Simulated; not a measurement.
# Na2O8V2Ca2, r2SCAN: a self-consistent calculation at fixed positions

Program: an electronic-structure code (development build), plane waves with its own PAW datasets. The cell is strained, with displaced atoms. It was generated, and needn't be a real material.

## Input

Lengths are in Å, energies in eV and positions fractional. Keys for the starting density, mixing and convergence are left out.

```yaml
crystal:
  lattice:
    - [2.92416181, 4.63030016, 0.03436697]
    - [2.86586993, -4.59339142, 0.00329424]
    - [-0.04578472, -0.02391811, -7.08568848]
  atoms:
    - { symbol: Na, position: [0.50869337, 0.48480639, 0.00395399] }
    - { symbol: Na, position: [0.49765901, 0.51630296, 0.49621588] }
    - { symbol: O, position: [0.25489988, 0.76411551, 0.4400272] }
    - { symbol: O, position: [0.74568634, 0.26556157, 0.93744963] }
    - { symbol: O, position: [0.75176856, 0.24725306, 0.55533191] }
    - { symbol: O, position: [0.24490725, 0.74156514, 0.06063904] }
    - { symbol: O, position: [0.72105136, 0.77571858, 0.7433677] }
    - { symbol: O, position: [0.30012099, 0.18215445, 0.25721564] }
    - { symbol: O, position: [0.81841265, 0.71041635, 0.25540302] }
    - { symbol: O, position: [0.19624402, 0.32542578, 0.74400058] }
    - { symbol: V, position: [0.8447525, 0.13030698, 0.74854933] }
    - { symbol: V, position: [0.15646894, 0.87331592, 0.24727299] }
    - { symbol: Ca, position: [0.16578013, 0.81731913, 0.75048635] }
    - { symbol: Ca, position: [0.82350236, 0.16615926, 0.25340264] }
kpoints:
  mp_grid: { grid: [4, 4, 3], shift: [0.0, 0.5, 0.0] }
magnetization:
  spin_polarized: false
scf:
  occupations: { method: fermi_dirac }
  lower_state_search: "off"
hamiltonian:
  pseudopotentials: { kind: paw }
  xc: r2scan
basis:
  ecutwfc: 500
```

## Result

- Free energy: -17018.9911 eV per cell, -1215.6422 eV per atom (its zero depends on the PAW datasets)
- Energy extrapolated to zero smearing: -17018.9911 eV per cell
- Valence electrons: 112
- k-points at the start of the run: 24
- Spin: not polarised

Electrons near each atom are the smooth valence density's integral over a sphere (radii in Å: Na 1.40, O 0.95, V 1.40, Ca 1.40). The spheres may overlap, only waves up to 11 Å⁻¹ are summed, and the values aren't ionic charges.

| Atom | Electrons |
|---|---|
| Na 1 | 8.48 |
| Na 2 | 8.49 |
| O 3 | 5.80 |
| O 4 | 5.73 |
| O 5 | 5.77 |
| O 6 | 5.78 |
| O 7 | 5.74 |
| O 8 | 6.01 |
| O 9 | 5.79 |
| O 10 | 5.70 |
| V 11 | 14.79 |
| V 12 | 16.35 |
| Ca 13 | 8.45 |
| Ca 14 | 8.42 |

Long-wave Fourier components of the smooth valence density, as its integral over the cell times exp(-iG·r), in electrons:

| h k l | d, Å | Re | Im |
|---|---|---|---|
| 0 0 1 | 7.085 | -1.09 | -0.47 |
| 1 0 0 | 4.931 | 4.65 | 0.49 |
| 0 1 0 | 4.876 | 4.80 | 1.28 |
| 1 -1 0 | 4.612 | -2.15 | -2.20 |
| 1 0 -1 | 4.075 | 12.2 | -0.90 |
| 0 1 -1 | 4.030 | -10.7 | 2.08 |
| 1 0 1 | 4.020 | -12.0 | 1.14 |
| 0 1 1 | 4.003 | 8.08 | -4.13 |
| 1 -1 -1 | 3.877 | 19.1 | -2.65 |
| 1 -1 1 | 3.853 | -20.1 | -2.60 |
| 0 0 2 | 3.543 | -21.7 | 0.13 |
| 1 0 -2 | 2.897 | -28.1 | 0.66 |
| 1 1 0 | 2.895 | 39.8 | 0.80 |
| 0 1 -2 | 2.876 | -29.2 | -1.01 |

This state isn't known to be the ground state.
